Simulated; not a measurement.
# Hg2I4, a composed functional: a self-consistent calculation at fixed positions

Program: an electronic-structure code (development build), plane waves with its own PAW datasets. The cell is strained, with displaced atoms. It was generated, and needn't be a real material.

## Input

Lengths are in Å, energies in eV and positions fractional. Keys for the starting density, mixing and convergence are left out.

```yaml
crystal:
  lattice:
    - [4.32171, 0.104254, 0.060913]
    - [0.104254, 4.307779, 0.048435]
    - [0.172147, 0.136882, 12.326605]
  atoms:
    - { symbol: Hg, position: [0.247177, 0.75969, 0.266037] }
    - { symbol: Hg, position: [0.711746, 0.270145, 0.757463] }
    - { symbol: I, position: [0.178998, 0.214665, 0.382022] }
    - { symbol: I, position: [0.196704, 0.218244, 0.90248] }
    - { symbol: I, position: [0.685927, 0.770341, 0.61239] }
    - { symbol: I, position: [0.691239, 0.722065, 0.089773] }
kpoints:
  mp_grid: { grid: [4, 4, 2], shift: [0.0, 0.0, 0.5] }
magnetization:
  spin_polarized: false
scf:
  occupations: { method: fermi_dirac }
  lower_state_search: "off"
hamiltonian:
  pseudopotentials: { kind: paw }
  xc: { exchange: r2scan, correlation: pbe }
basis:
  ecutwfc: 500
```

## Result

- Free energy: -57763.8772 eV per cell, -9627.3129 eV per atom (its zero depends on the PAW datasets)
- Energy extrapolated to zero smearing: -57763.8771 eV per cell
- Valence electrons: 108
- k-points at the start of the run: 16
- Spin: not polarised

Electrons near each atom are the smooth valence density's integral over a sphere (radii in Å: Hg 1.40, I 1.40). The spheres may overlap, only waves up to 11 Å⁻¹ are summed, and the values aren't ionic charges.

| Atom | Electrons |
|---|---|
| Hg 1 | 18.62 |
| Hg 2 | 18.53 |
| I 3 | 15.21 |
| I 4 | 15.08 |
| I 5 | 15.10 |
| I 6 | 15.06 |

Long-wave Fourier components of the smooth valence density, as the integral over the cell of the density times exp(-iG·r), in electrons:

| h k l | d, Å | Re | Im |
|---|---|---|---|
| 0 0 1 | 12.321 | 1.72 | 0.33 |
| 0 0 2 | 6.160 | -19.7 | 5.70 |
| 1 0 0 | 4.317 | -3.37 | -0.32 |
| 0 1 0 | 4.303 | 3.78 | 0.41 |
| 1 0 1 | 4.109 | -32.8 | -3.92 |
| 0 0 3 | 4.107 | 11.7 | -0.18 |
| 0 1 1 | 4.090 | 24.1 | -3.37 |
| 1 0 -1 | 4.040 | 30.7 | 7.81 |
| 0 1 -1 | 4.036 | -30.5 | -1.21 |
| 1 0 2 | 3.581 | 44.9 | 18.4 |
| 0 1 2 | 3.564 | 43.2 | 7.08 |
| 0 1 -2 | 3.493 | -40.1 | -2.99 |
| 1 0 -2 | 3.491 | -39.6 | -14.4 |
| 1 1 0 | 3.123 | -10.4 | -19.1 |

This state isn't known to be the ground state.
